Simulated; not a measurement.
# BaTiO3, a composed functional: a self-consistent calculation at fixed positions

Program: an electronic-structure code (development build), plane waves with its own PAW datasets. The cell matches entry 1507756 of the Crystallography Open Database, at 0.986 times its volume per atom.

## Input

Lengths are in Å, energies in eV and positions fractional. Keys for the starting density, mixing and convergence are left out.

```yaml
crystal:
  lattice:
    - [3.98054934, 0.0, 0.0]
    - [0.0, 3.98054934, 0.0]
    - [0.0, 0.0, 3.99756661]
  atoms:
    - { symbol: Ba, position: [0.0, 0.0, 0.0] }
    - { symbol: Ti, position: [0.5, 0.5, 0.482], spin: 1.0 }
    - { symbol: O, position: [0.5, 0.5, 0.016] }
    - { symbol: O, position: [0.5, 0.0, 0.515] }
    - { symbol: O, position: [0.0, 0.5, 0.515] }
kpoints:
  mp_grid: { grid: [3, 3, 3], shift: [0, 0, 0] }
magnetization:
  spin_polarized: true
scf:
  occupations: { method: methfessel_paxton, width: 0.0106 }
hamiltonian:
  pseudopotentials: { kind: paw }
  xc: { exchange: pbesol, correlation: pbesol, exx: { coeff: 0.1 } }
basis:
  ecutwfc: 420
```

## Result

The hybrid ran on the mesh above. Its free energy and density were then corrected to a 5×5×5 mesh, by adding the change that a PBEsol run showed between the two meshes.

- Free energy: -10043.8095 eV per cell, -2008.7619 eV per atom (its zero depends on the PAW datasets)
- Valence electrons: 40
- k-points at the start of the run: 6
- Spin: collinear, with every site's spin moment under 0.01 μB

Electrons near each atom are the smooth valence density's integral over a sphere (radii in Å: Ba 1.40, Ti 1.40, O 0.95). The spheres may overlap, only waves up to 11 Å⁻¹ are summed, and the values aren't ionic charges.

| Atom | Electrons |
|---|---|
| Ba 1 | 7.44 |
| Ti 2 | 11.82 |
| O 3 | 5.72 |
| O 4 | 5.71 |
| O 5 | 5.71 |

Long-wave Fourier components of the smooth valence density, as its integral over the cell times exp(-iG·r), in electrons:

| h k l | d, Å | Re | Im |
|---|---|---|---|
| 0 0 1 | 3.998 | -8.44 | -0.54 |
| 0 1 0 | 3.981 | -8.49 | 0.00 |
| 1 0 0 | 3.981 | -8.49 | 0.00 |
| 0 1 1 | 2.821 | 5.46 | 1.23 |
| 0 1 -1 | 2.821 | 5.46 | -1.23 |
| 1 0 1 | 2.821 | 5.46 | 1.23 |
| 1 0 -1 | 2.821 | 5.46 | -1.23 |
| 1 1 0 | 2.815 | 5.45 | 0.00 |
| 1 -1 0 | 2.815 | 5.45 | 0.00 |
| 1 1 1 | 2.301 | 6.97 | -1.70 |
| 1 1 -1 | 2.301 | 6.97 | 1.70 |
| 1 -1 1 | 2.301 | 6.97 | -1.70 |
| 1 -1 -1 | 2.301 | 6.97 | 1.70 |
| 0 0 2 | 1.999 | 14.4 | -0.71 |

This state isn't known to be the ground state.
